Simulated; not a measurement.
# TiO3Eu, a composed functional: a self-consistent calculation at fixed positions

Program: an electronic-structure code (development build), plane waves with its own PAW datasets. The cell is strained, with displaced atoms. It was generated, and needn't be a real material.

## Input

Lengths are in Å, energies in eV and positions fractional. Keys for the starting density, mixing and convergence are left out.

```yaml
crystal:
  lattice:
    - [3.900904, 0.007744, 0.000365]
    - [0.007744, 3.932293, -0.007218]
    - [0.000365, -0.007218, 3.918338]
  atoms:
    - { symbol: Ti, position: [0.4768, 0.531199, 0.50693], spin: 1.0 }
    - { symbol: O, position: [0.503232, 0.502054, 0.984089] }
    - { symbol: O, position: [0.988701, 0.515659, 0.510215] }
    - { symbol: O, position: [0.489547, 0.003172, 0.505728] }
    - { symbol: Eu, position: [0.986248, 0.988846, 0.986116], spin: -7.0 }
kpoints:
  mp_grid: { grid: [5, 5, 5], shift: [0, 0, 0] }
magnetization:
  spin_polarized: true
scf:
  occupations: { method: fermi_dirac }
hamiltonian:
  pseudopotentials: { kind: paw }
  xc:
    exchange: pbe
    correlation: pbe
    exx: { coeff: 0.371, omega: 0.261 }
basis:
  ecutwfc: 420
```

## Result

- Free energy: -12978.8527 eV per cell, -2595.7705 eV per atom (its zero depends on the PAW datasets)
- Energy extrapolated to zero smearing: -12978.8527 eV per cell
- Valence electrons: 47
- k-points at the start of the run: 63
- Spin: collinear
- Total spin moment of the cell: about -7.0 μB

Electrons near each atom are the smooth valence density's integral over a sphere (radii in Å: Ti 1.40, O 0.95, Eu 1.40). The spheres may overlap, only waves up to 11 Å⁻¹ are summed, and the values aren't ionic charges. The spin moments are the program's own, from other spheres that don't overlap.

| Atom | Electrons | Spin moment, μB |
|---|---|---|
| Ti 1 | 12.02 | -0.02 |
| O 2 | 5.80 | 0.01 |
| O 3 | 5.81 | 0.01 |
| O 4 | 5.80 | 0.01 |
| Eu 5 | 14.85 | -6.84 |

Long-wave Fourier components of the smooth valence density, as the integral over the cell of the density times exp(-iG·r), in electrons:

| h k l | d, Å | Re | Im |
|---|---|---|---|
| 0 1 0 | 3.932 | -1.56 | 2.99 |
| 0 0 1 | 3.918 | -1.76 | 2.47 |
| 1 0 0 | 3.901 | -1.66 | -0.07 |
| 0 1 -1 | 2.781 | 11.4 | -0.90 |
| 1 1 0 | 2.775 | 11.4 | 0.86 |
| 0 1 1 | 2.771 | 11.1 | -1.01 |
| 1 0 1 | 2.765 | 11.3 | 2.00 |
| 1 0 -1 | 2.764 | 11.4 | 1.64 |
| 1 -1 0 | 2.764 | 11.1 | 1.26 |
| 1 1 -1 | 2.267 | 12.6 | 0.49 |
| 1 1 1 | 2.262 | 12.4 | 2.23 |
| 1 -1 1 | 2.261 | 12.8 | 0.02 |
| 1 -1 -1 | 2.256 | 12.8 | -1.72 |
| 0 2 0 | 1.966 | 19.0 | -1.69 |

This state isn't known to be the ground state. A hybrid can settle in a wrong state on a partly filled d or f shell, so these values are doubtful.
